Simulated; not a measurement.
# Ca3Ge2, a composed functional: a self-consistent calculation at fixed positions

Program: an electronic-structure code (development build), plane waves with its own PAW datasets. The cell is a known structure type with other elements put in, then strained and with its atoms displaced. It was generated, and needn't be a real material.

## Input

Lengths are in Å, energies in eV and positions fractional. Keys for the starting density, mixing and convergence are left out.

```yaml
crystal:
  lattice:
    - [-0.042592, 4.798388, -0.010742]
    - [4.630949, -0.042592, 0.049689]
    - [2.236807, 2.390301, -5.486023]
  atoms:
    - { symbol: Ca, position: [0.963359, 0.040331, 0.031252] }
    - { symbol: Ca, position: [0.715066, 0.137618, 0.574892] }
    - { symbol: Ca, position: [0.327824, 0.831837, 0.473428] }
    - { symbol: Ge, position: [0.393703, 0.461175, 0.198112] }
    - { symbol: Ge, position: [0.613627, 0.562709, 0.748733] }
kpoints:
  mp_grid: { grid: [4, 4, 3], shift: [0.0, 0.5, 0.0] }
magnetization:
  spin_polarized: false
scf:
  occupations: { method: cold, width: 0.0169 }
  lower_state_search: "off"
hamiltonian:
  pseudopotentials: { kind: paw }
  xc: { exchange: rpw86, correlation: pbe }
basis:
  ecutwfc: 420
```

## Result

- Free energy: -14159.2347 eV per cell, -2831.8469 eV per atom (its zero depends on the PAW datasets)
- Energy extrapolated to zero smearing: -14159.2345 eV per cell
- Valence electrons: 58
- k-points at the start of the run: 24
- Spin: not polarised

Electrons near each atom are the smooth valence density's integral over a sphere (radii in Å: Ca 1.40, Ge 1.40). The spheres may overlap, only waves up to 11 Å⁻¹ are summed, and the values aren't ionic charges.

| Atom | Electrons |
|---|---|
| Ca 1 | 8.39 |
| Ca 2 | 8.84 |
| Ca 3 | 8.76 |
| Ge 4 | 12.99 |
| Ge 5 | 13.24 |

Long-wave Fourier components of the smooth valence density, as its integral over the cell times exp(-iG·r), in electrons:

| h k l | d, Å | Re | Im |
|---|---|---|---|
| 0 0 1 | 5.505 | -3.50 | 1.41 |
| 1 0 1 | 4.405 | -9.56 | -2.45 |
| 1 0 0 | 4.391 | -15.9 | 2.76 |
| 0 1 0 | 4.300 | -6.78 | 0.62 |
| 0 1 1 | 4.236 | -8.19 | -3.87 |
| 1 -1 0 | 3.362 | 13.0 | 6.58 |
| 1 1 1 | 3.302 | 15.1 | 1.80 |
| 1 0 2 | 2.921 | 18.0 | 1.01 |
| 1 0 -1 | 2.909 | 21.4 | 0.56 |
| 0 1 -1 | 2.906 | 0.00 | -3.17 |
| 1 -1 1 | 2.893 | 23.0 | 0.22 |
| 1 1 0 | 2.847 | 21.3 | -1.40 |
| 0 1 2 | 2.847 | 18.8 | 0.77 |
| 1 -1 -1 | 2.846 | 10.9 | 2.90 |

This state isn't known to be the ground state.
